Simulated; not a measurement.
# Se4Cu2Al2, PBE: a self-consistent calculation at fixed positions

Program: an electronic-structure code (development build), plane waves with its own PAW datasets. The cell is strained, with displaced atoms. It was generated, and needn't be a real material.

## Input

Lengths are in Å, energies in eV and positions fractional. Keys for the starting density, mixing and convergence are left out.

```yaml
crystal:
  lattice:
    - [0.0442, 5.659031, -0.0314]
    - [5.794338, 0.0442, 0.017568]
    - [2.902189, 2.882143, -5.701292]
  atoms:
    - { symbol: Se, position: [0.375092, 0.392107, 0.751084] }
    - { symbol: Se, position: [0.617125, 0.107924, 0.257237] }
    - { symbol: Se, position: [0.893051, 0.861787, 0.741566] }
    - { symbol: Se, position: [0.127121, 0.613066, 0.262359] }
    - { symbol: Cu, position: [0.000801, 0.008813, 0.999155] }
    - { symbol: Cu, position: [0.758117, 0.266097, 0.486521] }
    - { symbol: Al, position: [0.498135, 0.505517, 0.011282] }
    - { symbol: Al, position: [0.262932, 0.735437, 0.507291] }
kpoints:
  mp_grid: { grid: [4, 4, 3], shift: [0.5, 0.0, 0.5] }
magnetization:
  spin_polarized: false
scf:
  occupations: { method: fermi_dirac, width: 0.0341 }
  lower_state_search: "off"
hamiltonian:
  pseudopotentials: { kind: paw }
  xc: pbe
basis:
  ecutwfc: 420
```

## Result

- Free energy: -36206.3478 eV per cell, -4525.7935 eV per atom (its zero depends on the PAW datasets)
- Energy extrapolated to zero smearing: -36206.3478 eV per cell
- Valence electrons: 108
- k-points at the start of the run: 24
- Spin: not polarised

Electrons near each atom are the smooth valence density's integral over a sphere (radii in Å: Se 1.40, Cu 1.40, Al 1.40). The spheres may overlap, only waves up to 11 Å⁻¹ are summed, and the values aren't ionic charges.

| Atom | Electrons |
|---|---|
| Se 1 | 15.17 |
| Se 2 | 15.14 |
| Se 3 | 15.12 |
| Se 4 | 15.15 |
| Cu 5 | 18.39 |
| Cu 6 | 18.42 |
| Al 7 | 2.05 |
| Al 8 | 2.27 |

Long-wave Fourier components of the smooth valence density, as the integral over the cell of the density times exp(-iG·r), in electrons:

| h k l | d, Å | Re | Im |
|---|---|---|---|
| 0 0 1 | 5.694 | -2.36 | -1.37 |
| 0 1 0 | 5.177 | 12.1 | -14.2 |
| 0 1 1 | 5.151 | 14.1 | 11.8 |
| 1 0 1 | 5.090 | 16.0 | -14.0 |
| 1 0 0 | 5.045 | 16.8 | 13.6 |
| 1 1 1 | 4.080 | -0.01 | 2.54 |
| 1 -1 0 | 4.017 | -0.24 | 0.98 |
| 1 1 2 | 3.322 | 30.8 | -46.9 |
| 1 1 0 | 3.311 | 30.5 | 42.9 |
| 1 -1 1 | 3.301 | 35.0 | 48.5 |
| 1 -1 -1 | 3.264 | 29.6 | -45.3 |
| 0 1 -1 | 3.184 | 18.4 | 14.3 |
| 1 0 2 | 3.168 | 13.7 | 15.3 |
| 0 1 2 | 3.166 | 17.2 | -18.1 |

This state isn't known to be the ground state.
